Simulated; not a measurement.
# Sn4La4, PBE with spin-orbit coupling: a self-consistent calculation at fixed positions

Program: an electronic-structure code (development build), plane waves with its own PAW datasets. The cell is a known structure type with other elements put in, at an estimated volume. It was generated, and needn't be a real material.

## Input

Lengths are in Å, energies in eV and positions fractional. Keys for the starting density, mixing and convergence are left out.

```yaml
crystal:
  lattice:
    - [6.033196, 0.0, 0.0]
    - [0.0, 6.033196, 0.0]
    - [0.0, 0.0, 6.033196]
  atoms:
    - { symbol: Sn, position: [0.845, 0.845, 0.845] }
    - { symbol: Sn, position: [0.655, 0.155, 0.345] }
    - { symbol: Sn, position: [0.345, 0.655, 0.155] }
    - { symbol: Sn, position: [0.155, 0.345, 0.655] }
    - { symbol: La, position: [0.155, 0.155, 0.155] }
    - { symbol: La, position: [0.345, 0.845, 0.655] }
    - { symbol: La, position: [0.655, 0.345, 0.845] }
    - { symbol: La, position: [0.845, 0.655, 0.345] }
kpoints:
  mp_grid: { grid: [3, 3, 3], shift: [0.0, 0.0, 0.0] }
magnetization:
  noncollinear: true
  spin_orbit: true
scf:
  occupations: { method: methfessel_paxton, width: 0.0216 }
hamiltonian:
  pseudopotentials: { kind: paw_fr }
  xc: pbe
basis:
  ecutwfc: 420
```

## Result

- Free energy: -49130.5481 eV per cell, -6141.3185 eV per atom (its zero depends on the PAW datasets)
- Energy extrapolated to zero smearing: -49130.5479 eV per cell
- Valence electrons: 100
- k-points at the start of the run: 4
- Spin: spinor wavefunctions, with every site's spin moment under 0.01 μB

Electrons near each atom are the smooth valence density's integral over a sphere (radii in Å: Sn 1.40, La 1.40). The spheres may overlap, only waves up to 11 Å⁻¹ are summed, and the values aren't ionic charges.

| Atom | Electrons |
|---|---|
| Sn 1 | 12.39 |
| Sn 2 | 12.39 |
| Sn 3 | 12.39 |
| Sn 4 | 12.39 |
| La 5 | 8.34 |
| La 6 | 8.34 |
| La 7 | 8.34 |
| La 8 | 8.34 |

Long-wave Fourier components of the smooth valence density, as the integral over the cell of the density times exp(-iG·r), in electrons:

| h k l | d, Å | Re | Im |
|---|---|---|---|
| 0 1 1 | 4.266 | 0.00 | 7.62 |
| 0 1 -1 | 4.266 | 0.00 | 7.62 |
| 1 0 1 | 4.266 | 0.00 | 7.62 |
| 1 0 -1 | 4.266 | 0.00 | -7.62 |
| 1 1 0 | 4.266 | 0.00 | 7.62 |
| 1 -1 0 | 4.266 | 0.00 | 7.62 |
| 1 1 1 | 3.483 | 10.2 | -9.53 |
| 1 1 -1 | 3.483 | 10.2 | 9.53 |
| 1 -1 1 | 3.483 | 10.2 | 9.53 |
| 1 -1 -1 | 3.483 | 10.2 | -9.53 |
| 0 0 2 | 3.017 | -18.0 | 0.00 |
| 0 2 0 | 3.017 | -18.0 | 0.00 |
| 2 0 0 | 3.017 | -18.0 | 0.00 |
| 0 1 2 | 2.698 | 0.00 | 8.45 |

This state isn't known to be the ground state.
